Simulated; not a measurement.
# Pb2O7N2F2, PBE: a self-consistent calculation at fixed positions

Program: an electronic-structure code (development build), plane waves with its own PAW datasets. The cell is strained, with displaced atoms. It was generated, and needn't be a real material.

## Input

Lengths are in Å, energies in eV and positions fractional. Keys for the starting density, mixing and convergence are left out.

```yaml
crystal:
  lattice:
    - [-5.243745, -0.010054, -0.011131]
    - [0.010566, -0.014567, 4.988095]
    - [0.019922, 7.672749, 2.471703]
  atoms:
    - { symbol: Pb, position: [0.017826, 0.131011, 0.762756] }
    - { symbol: Pb, position: [0.010027, 0.868377, 0.255644] }
    - { symbol: O, position: [0.514181, 0.282594, 0.755108] }
    - { symbol: O, position: [0.537525, 0.049604, 0.223922] }
    - { symbol: O, position: [0.282487, 0.691612, 0.638094] }
    - { symbol: O, position: [0.713868, 0.316477, 0.393345] }
    - { symbol: O, position: [0.717335, 0.652019, 0.619424] }
    - { symbol: O, position: [0.275244, 0.255314, 0.367827] }
    - { symbol: "N", position: [0.519589, 0.546481, 0.673146] }
    - { symbol: "N", position: [0.509957, 0.245, 0.321595] }
    - { symbol: F, position: [0.722641, 0.787812, 0.003477] }
    - { symbol: F, position: [0.240208, 0.76586, 0.005408] }
    - { symbol: O, position: [0.964721, 0.258009, 0.012654] }
kpoints:
  mp_grid: { grid: [4, 4, 3], shift: [0.0, 0.5, 0.5] }
magnetization:
  spin_polarized: false
scf:
  occupations: { method: fermi_dirac }
  lower_state_search: "off"
hamiltonian:
  pseudopotentials: { kind: paw }
  xc: pbe
basis:
  ecutwfc: 420
```

## Result

- Free energy: -30153.3918 eV per cell, -2319.4917 eV per atom (its zero depends on the PAW datasets)
- Energy extrapolated to zero smearing: -30153.2088 eV per cell
- Valence electrons: 94
- k-points at the start of the run: 24
- Spin: not polarised

Electrons near each atom are the smooth valence density's integral over a sphere (radii in Å: Pb 1.40, O 0.95, N 1.02, F 0.96). The spheres may overlap, only waves up to 11 Å⁻¹ are summed, and the values aren't ionic charges.

| Atom | Electrons |
|---|---|
| Pb 1 | 11.73 |
| Pb 2 | 11.73 |
| O 3 | 5.87 |
| O 4 | 5.59 |
| O 5 | 5.62 |
| O 6 | 5.79 |
| O 7 | 6.09 |
| O 8 | 5.82 |
| N 9 | 6.44 |
| N 10 | 5.90 |
| F 11 | 6.51 |
| F 12 | 6.55 |
| O 13 | 5.33 |

Long-wave Fourier components of the smooth valence density, as its integral over the cell times exp(-iG·r), in electrons:

| h k l | d, Å | Re | Im |
|---|---|---|---|
| 0 0 1 | 7.680 | 0.81 | -0.36 |
| 1 0 0 | 5.244 | 3.11 | 1.59 |
| 0 1 0 | 4.752 | 8.95 | -3.14 |
| 0 1 1 | 4.736 | 10.4 | -3.43 |
| 1 0 -1 | 4.338 | 9.15 | 0.77 |
| 1 0 1 | 4.323 | 10.8 | -0.78 |
| 0 0 2 | 3.840 | -14.5 | -0.91 |
| 0 1 -1 | 3.583 | 9.20 | 17.9 |
| 0 1 2 | 3.562 | 9.06 | 18.2 |
| 1 -1 0 | 3.526 | 10.0 | -5.69 |
| 1 -1 -1 | 3.524 | 9.47 | 1.56 |
| 1 1 0 | 3.516 | 13.9 | 0.81 |
| 1 1 1 | 3.506 | 14.0 | 5.25 |
| 1 0 -2 | 3.104 | -0.41 | 0.51 |

This state isn't known to be the ground state.
